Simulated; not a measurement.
# Cu2Te2, r2SCAN +U: a self-consistent calculation at fixed positions

Program: an electronic-structure code (development build), plane waves with its own PAW datasets. The cell is a known structure type with other elements put in, at an estimated volume. It was generated, and needn't be a real material.

## Input

Lengths are in Å, energies in eV and positions fractional. Keys for the starting density, mixing and convergence are left out.

```yaml
crystal:
  lattice:
    - [2.88484609, 2.88484609, 0.0]
    - [-2.88484609, 2.88484609, 0.0]
    - [0.0, 0.0, 5.76969218]
  atoms:
    - { symbol: Cu, position: [0.0, 0.0, 0.0], spin: 1.0 }
    - { symbol: Cu, position: [0.5, 0.5, 0.5], spin: 1.0 }
    - { symbol: Te, position: [0.0, 0.0, 0.5] }
    - { symbol: Te, position: [0.5, 0.5, 0.0] }
kpoints:
  mp_grid: { grid: [5, 5, 3], shift: [0.5, 0.5, 0.5] }
magnetization:
  spin_polarized: true
scf:
  occupations: { method: fermi_dirac, width: 0.0428 }
hamiltonian:
  pseudopotentials: { kind: paw }
  xc: r2scan
  hubbard:
    projectors: all-electron-ortho-atomic
    sites: [{ species: Cu, l: d, u_eff: 6.72 }]
basis:
  ecutwfc: 500
```

## Result

- Free energy: -27250.3936 eV per cell, -6812.5984 eV per atom (its zero depends on the PAW datasets)
- Energy extrapolated to zero smearing: -27250.3843 eV per cell
- Valence electrons: 70
- k-points at the start of the run: 12
- Spin: collinear, with every site's spin moment under 0.01 μB

Electrons near each atom are the smooth valence density's integral over a sphere (radii in Å: Cu 1.40, Te 1.40). The spheres may overlap, only waves up to 11 Å⁻¹ are summed, and the values aren't ionic charges.

| Atom | Electrons |
|---|---|
| Cu 1 | 18.22 |
| Cu 2 | 18.22 |
| Te 3 | 13.91 |
| Te 4 | 13.91 |

Long-wave Fourier components of the smooth valence density, as the integral over the cell of the density times exp(-iG·r), in electrons:

| h k l | d, Å | Re | Im |
|---|---|---|---|
| 0 1 1 | 3.331 | 10.1 | 0.00 |
| 0 1 -1 | 3.331 | 10.1 | 0.00 |
| 1 0 1 | 3.331 | 10.1 | 0.00 |
| 1 0 -1 | 3.331 | 10.1 | 0.00 |
| 0 0 2 | 2.885 | 46.6 | 0.00 |
| 1 1 0 | 2.885 | 46.7 | 0.00 |
| 1 -1 0 | 2.885 | 46.7 | 0.00 |
| 0 2 0 | 2.040 | 35.6 | 0.00 |
| 1 1 2 | 2.040 | 35.6 | 0.00 |
| 1 1 -2 | 2.040 | 35.6 | 0.00 |
| 1 -1 2 | 2.040 | 35.6 | 0.00 |
| 1 -1 -2 | 2.040 | 35.6 | 0.00 |
| 2 0 0 | 2.040 | 35.6 | 0.00 |
| 0 1 3 | 1.740 | 10.6 | 0.00 |

This state isn't known to be the ground state.
